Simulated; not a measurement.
# I4Cu, r2SCAN with spin-orbit coupling: a self-consistent calculation at fixed positions

Program: an electronic-structure code (development build), plane waves with its own PAW datasets. The cell is a crystal's, with a point defect. It was generated, and needn't be a real material.

## Input

Lengths are in Å, energies in eV and positions fractional. Keys for the starting density, mixing and convergence are left out.

```yaml
crystal:
  lattice:
    - [0.009407, 6.389662, 0.030773]
    - [6.282988, 0.009407, 0.099506]
    - [3.052771, 3.170642, -5.843831]
  atoms:
    - { symbol: I, position: [0.640561, 0.625558, 0.250276] }
    - { symbol: I, position: [0.388272, 0.8924, 0.749839] }
    - { symbol: I, position: [0.116699, 0.124489, 0.246325] }
    - { symbol: I, position: [0.873413, 0.359821, 0.750086] }
    - { symbol: Cu, position: [0.49934, 0.494973, 0.008211] }
kpoints:
  mp_grid: { grid: [3, 3, 3], shift: [0.5, 0.5, 0.0] }
magnetization:
  noncollinear: true
  spin_orbit: true
scf:
  occupations: { method: fermi_dirac }
hamiltonian:
  pseudopotentials: { kind: paw_fr }
  xc: r2scan
basis:
  ecutwfc: 500
```

## Result

- Free energy: -36692.7555 eV per cell, -7338.5511 eV per atom (its zero depends on the PAW datasets)
- Energy extrapolated to zero smearing: -36692.6060 eV per cell
- Valence electrons: 87
- k-points at the start of the run: 14
- Spin: spinor wavefunctions, with every site's spin moment under 0.01 μB

Electrons near each atom are the smooth valence density's integral over a sphere (radii in Å: I 1.40, Cu 1.40). The spheres may overlap, only waves up to 11 Å⁻¹ are summed, and the values aren't ionic charges.

| Atom | Electrons |
|---|---|
| I 1 | 14.94 |
| I 2 | 14.93 |
| I 3 | 14.92 |
| I 4 | 14.94 |
| Cu 5 | 18.12 |

Long-wave Fourier components of the smooth valence density, as its integral over the cell times exp(-iG·r), in electrons:

| h k l | d, Å | Re | Im |
|---|---|---|---|
| 0 0 1 | 5.907 | 17.8 | -0.89 |
| 1 0 0 | 5.643 | -16.7 | 2.39 |
| 0 1 0 | 5.620 | -15.2 | -2.55 |
| 1 0 1 | 5.598 | -16.5 | -1.85 |
| 0 1 1 | 5.474 | -14.9 | 2.05 |
| 1 1 1 | 4.485 | 16.3 | -1.07 |
| 1 -1 0 | 4.473 | 16.4 | -0.27 |
| 1 1 0 | 3.624 | 14.1 | -45.5 |
| 1 -1 1 | 3.593 | 14.5 | -47.2 |
| 1 -1 -1 | 3.539 | 16.9 | 46.0 |
| 1 1 2 | 3.523 | 16.4 | 44.1 |
| 0 1 -1 | 3.385 | -16.6 | -3.02 |
| 1 0 -1 | 3.367 | -15.3 | 0.89 |
| 1 0 2 | 3.338 | -15.9 | -0.78 |

This state isn't known to be the ground state.
